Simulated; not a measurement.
# O4IZr, PBE0: a self-consistent calculation at fixed positions

Program: an electronic-structure code (development build), plane waves with its own PAW datasets. The cell is a known structure type with other elements put in, at an estimated volume. It was generated, and needn't be a real material.

## Input

Lengths are in Å, energies in eV and positions fractional. Keys for the starting density, mixing and convergence are left out.

```yaml
crystal:
  lattice:
    - [0.0, -2.115709, 3.421678]
    - [1.247165, -1.709044, -3.421678]
    - [6.488365, 0.0, 0.0]
  atoms:
    - { symbol: O, position: [0.65, 0.3, 0.05] }
    - { symbol: O, position: [0.35, 0.7, 0.95] }
    - { symbol: I, position: [0.5, 0.0, 0.5] }
    - { symbol: Zr, position: [0.0, 0.0, 0.0] }
    - { symbol: O, position: [0.887, 0.774, 0.339] }
    - { symbol: O, position: [0.113, 0.226, 0.661] }
kpoints:
  mp_grid: { grid: [3, 4, 2], shift: [0, 0, 0] }
magnetization:
  spin_polarized: false
scf:
  occupations: { method: fermi_dirac }
hamiltonian:
  pseudopotentials: { kind: paw }
  xc: pbe0
basis:
  ecutwfc: 420
```

## Result

The hybrid ran on the mesh above. Its free energy and density were then corrected to a 5×6×3 mesh, by adding the change that a PBE run showed between the two meshes.

- Free energy: -13966.2770 eV per cell, -2327.7128 eV per atom (its zero depends on the PAW datasets)
- Valence electrons: 53
- k-points at the start of the run: 14
- Spin: not polarised

Electrons near each atom are the smooth valence density's integral over a sphere (radii in Å: O 0.95, I 1.40, Zr 1.40). The spheres may overlap, only waves up to 11 Å⁻¹ are summed, and the values aren't ionic charges.

| Atom | Electrons |
|---|---|
| O 1 | 5.59 |
| O 2 | 5.59 |
| I 3 | 14.47 |
| Zr 4 | 9.96 |
| O 5 | 5.58 |
| O 6 | 5.58 |

Long-wave Fourier components of the smooth valence density, as its integral over the cell times exp(-iG·r), in electrons:

| h k l | d, Å | Re | Im |
|---|---|---|---|
| 0 0 1 | 6.058 | 0.10 | 0.00 |
| 1 -1 0 | 3.422 | -2.74 | 0.00 |
| 0 1 1 | 3.422 | -2.70 | 0.00 |
| 1 0 0 | 3.422 | -2.74 | 0.00 |
| 0 1 0 | 3.253 | 15.3 | 0.00 |
| 1 -1 -1 | 3.253 | 15.3 | 0.00 |
| 1 0 1 | 3.253 | 15.3 | 0.00 |
| 0 0 2 | 3.029 | 19.2 | 0.00 |
| 1 -1 1 | 2.765 | -0.52 | 0.00 |
| 0 1 2 | 2.765 | -0.59 | 0.00 |
| 1 0 -1 | 2.765 | -0.53 | 0.00 |
| 0 1 -1 | 2.515 | -10.8 | 0.00 |
| 1 0 2 | 2.515 | -10.8 | 0.00 |
| 1 -1 -2 | 2.515 | -10.8 | 0.00 |

This state isn't known to be the ground state.
